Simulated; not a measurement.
# B2Ga4, PBE with spin-orbit coupling: a self-consistent calculation at fixed positions

Program: an electronic-structure code (development build), plane waves with its own PAW datasets. The cell is a known structure type with other elements put in, at an estimated volume, with no exact symmetry. It was generated, and needn't be a real material.

## Input

Lengths are in Å, energies in eV and positions fractional. Keys for the starting density, mixing and convergence are left out.

```yaml
crystal:
  lattice:
    - [4.08675257, 0.08000981, 0.05847167]
    - [-1.97408521, 3.46195598, -0.08217418]
    - [0.09400274, -0.09827129, 6.54341533]
  atoms:
    - { symbol: B, position: [0.932318, 0.006886, 0.259898] }
    - { symbol: B, position: [0.983661, 0.986282, 0.731018] }
    - { symbol: Ga, position: [0.319288, 0.614519, 0.429367] }
    - { symbol: Ga, position: [0.657664, 0.434208, 0.983071] }
    - { symbol: Ga, position: [0.287278, 0.636838, 0.046051] }
    - { symbol: Ga, position: [0.655491, 0.338804, 0.557344] }
kpoints:
  mp_grid: { grid: [5, 5, 3], shift: [0.0, 0.0, 0.0] }
magnetization:
  noncollinear: true
  spin_orbit: true
scf:
  occupations: { method: fermi_dirac }
hamiltonian:
  pseudopotentials: { kind: paw_fr }
  xc: pbe
basis:
  ecutwfc: 420
```

## Result

- Free energy: -15436.7334 eV per cell, -2572.7889 eV per atom (its zero depends on the PAW datasets)
- Energy extrapolated to zero smearing: -15436.6903 eV per cell
- Valence electrons: 58
- k-points at the start of the run: 38
- Spin: spinor wavefunctions, with every site's spin moment under 0.01 μB

Electrons near each atom are the smooth valence density's integral over a sphere (radii in Å: B 1.15, Ga 1.40). The spheres may overlap, only waves up to 11 Å⁻¹ are summed, and the values aren't ionic charges.

| Atom | Electrons |
|---|---|
| B 1 | 2.22 |
| B 2 | 2.13 |
| Ga 3 | 12.19 |
| Ga 4 | 12.34 |
| Ga 5 | 12.40 |
| Ga 6 | 12.09 |

Long-wave Fourier components of the smooth valence density, as its integral over the cell times exp(-iG·r), in electrons:

| h k l | d, Å | Re | Im |
|---|---|---|---|
| 0 0 1 | 6.539 | 0.90 | -3.04 |
| 1 0 0 | 3.590 | -14.3 | -1.28 |
| 0 1 0 | 3.499 | -24.8 | 1.71 |
| 1 -1 0 | 3.467 | -7.73 | -0.49 |
| 0 0 2 | 3.269 | 27.5 | -2.24 |
| 1 0 1 | 3.160 | -8.28 | -0.56 |
| 1 0 -1 | 3.133 | 10.3 | -0.61 |
| 0 1 -1 | 3.125 | -11.2 | 2.80 |
| 1 -1 1 | 3.115 | 12.4 | -0.41 |
| 0 1 1 | 3.046 | 3.94 | 6.84 |
| 1 -1 -1 | 3.013 | -8.29 | -3.55 |
| 1 0 2 | 2.429 | -8.47 | 0.37 |
| 1 -1 2 | 2.428 | -13.4 | -0.14 |
| 0 1 -2 | 2.427 | -15.5 | 0.75 |

This state isn't known to be the ground state.
